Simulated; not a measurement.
# TbSi2Cl2, r2SCAN: a self-consistent calculation at fixed positions

Program: an electronic-structure code (development build), plane waves with its own PAW datasets. The cell is disordered. It was generated, and needn't be a real material.

## Input

Lengths are in Å, energies in eV and positions fractional. Keys for the starting density, mixing and convergence are left out.

```yaml
crystal:
  lattice:
    - [4.839578, 0.084745, 0.486414]
    - [0.139237, 4.829049, 0.046884]
    - [-0.336002, 0.970978, 4.705617]
  atoms:
    - { symbol: Tb, position: [0.792276, 0.677295, 0.34624] }
    - { symbol: Si, position: [0.482376, 0.24986, 0.07122] }
    - { symbol: Si, position: [0.302405, 0.280699, 0.570493] }
    - { symbol: Cl, position: [0.272996, 0.749104, 0.728897] }
    - { symbol: Cl, position: [0.849344, 0.078049, 0.759442] }
kpoints:
  mp_grid: { grid: [4, 4, 4], shift: [0.0, 0.5, 0.0] }
magnetization:
  spin_polarized: false
scf:
  occupations: { method: fermi_dirac }
  lower_state_search: standard
hamiltonian:
  pseudopotentials: { kind: paw }
  xc: r2scan
basis:
  ecutwfc: 500
```

## Result

- Free energy: -13397.2972 eV per cell, -2679.4594 eV per atom (its zero depends on the PAW datasets)
- Energy extrapolated to zero smearing: -13397.1950 eV per cell
- Valence electrons: 41
- k-points at the start of the run: 32
- Spin: not polarised

Electrons near each atom are the smooth valence density's integral over a sphere (radii in Å: Tb 1.40, Si 1.40, Cl 1.28). The spheres may overlap, only waves up to 11 Å⁻¹ are summed, and the values aren't ionic charges.

| Atom | Electrons |
|---|---|
| Tb 1 | 16.71 |
| Si 2 | 3.15 |
| Si 3 | 3.17 |
| Cl 4 | 6.31 |
| Cl 5 | 6.32 |

Long-wave Fourier components of the smooth valence density, as its integral over the cell times exp(-iG·r), in electrons:

| h k l | d, Å | Re | Im |
|---|---|---|---|
| 1 0 0 | 4.858 | 2.95 | 11.1 |
| 0 1 0 | 4.721 | -2.43 | 11.4 |
| 0 0 1 | 4.709 | -8.81 | -2.02 |
| 0 1 1 | 3.746 | 11.3 | 1.02 |
| 1 1 0 | 3.458 | -6.13 | 0.97 |
| 1 0 1 | 3.420 | 8.68 | -5.58 |
| 1 0 -1 | 3.344 | -13.7 | -4.69 |
| 1 -1 0 | 3.318 | 7.37 | -5.23 |
| 1 1 1 | 3.042 | 4.26 | 17.7 |
| 0 1 -1 | 3.034 | -3.33 | -13.9 |
| 1 -1 -1 | 2.896 | 5.25 | 13.0 |
| 1 1 -1 | 2.587 | 8.39 | -12.0 |
| 1 -1 1 | 2.559 | -13.2 | -4.85 |
| 2 0 0 | 2.429 | -11.3 | 8.19 |

This state isn't known to be the ground state.
